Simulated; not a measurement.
# As2Zr2Se2, a composed functional: a self-consistent calculation at fixed positions

Program: an electronic-structure code (development build), plane waves with its own PAW datasets. The cell is a known structure type with other elements put in, at an estimated volume. It was generated, and needn't be a real material.

## Input

Lengths are in Å, energies in eV and positions fractional. Keys for the starting density, mixing and convergence are left out.

```yaml
crystal:
  lattice:
    - [3.734118, 0.0, 0.0]
    - [0.0, 3.734118, 0.0]
    - [0.0, 0.0, 8.338517]
  atoms:
    - { symbol: As, position: [0.0, 0.0, 0.0] }
    - { symbol: As, position: [0.5, 0.5, 0.0] }
    - { symbol: Zr, position: [0.0, 0.5, 0.268] }
    - { symbol: Zr, position: [0.5, 0.0, 0.732] }
    - { symbol: Se, position: [0.0, 0.5, 0.618] }
    - { symbol: Se, position: [0.5, 0.0, 0.382] }
kpoints:
  mp_grid: { grid: [5, 5, 2], shift: [0.0, 0.0, 0.5] }
magnetization:
  spin_polarized: false
scf:
  occupations: { method: fermi_dirac, width: 0.0148 }
  lower_state_search: "off"
hamiltonian:
  pseudopotentials: { kind: paw }
  xc: { exchange: { slater: 0.85, b88: 0.15 }, correlation: pbe }
basis:
  ecutwfc: 420
```

## Result

- Free energy: -28366.2225 eV per cell, -4727.7038 eV per atom (its zero depends on the PAW datasets)
- Energy extrapolated to zero smearing: -28366.2212 eV per cell
- Valence electrons: 86
- k-points at the start of the run: 6
- Spin: not polarised

Electrons near each atom are the smooth valence density's integral over a sphere (radii in Å: As 1.40, Zr 1.40, Se 1.40). The spheres may overlap, only waves up to 11 Å⁻¹ are summed, and the values aren't ionic charges.

| Atom | Electrons |
|---|---|
| As 1 | 14.24 |
| As 2 | 14.24 |
| Zr 3 | 9.98 |
| Zr 4 | 9.98 |
| Se 5 | 15.13 |
| Se 6 | 15.13 |

Long-wave Fourier components of the smooth valence density, as its integral over the cell times exp(-iG·r), in electrons:

| h k l | d, Å | Re | Im |
|---|---|---|---|
| 0 0 1 | 8.338 | 3.52 | 0.00 |
| 0 0 2 | 4.169 | 10.6 | 0.00 |
| 0 1 1 | 3.408 | 0.00 | -2.48 |
| 0 1 -1 | 3.408 | 0.00 | 2.48 |
| 1 0 1 | 3.408 | 0.00 | 2.48 |
| 1 0 -1 | 3.408 | 0.00 | -2.48 |
| 0 1 2 | 2.782 | 0.00 | 18.2 |
| 0 1 -2 | 2.782 | 0.00 | -18.2 |
| 1 0 2 | 2.782 | 0.00 | -18.2 |
| 1 0 -2 | 2.782 | 0.00 | 18.2 |
| 0 0 3 | 2.780 | 35.0 | 0.00 |
| 1 1 0 | 2.640 | -11.5 | 0.00 |
| 1 -1 0 | 2.640 | -11.5 | 0.00 |
| 1 1 1 | 2.517 | 32.8 | 0.00 |

This state isn't known to be the ground state.
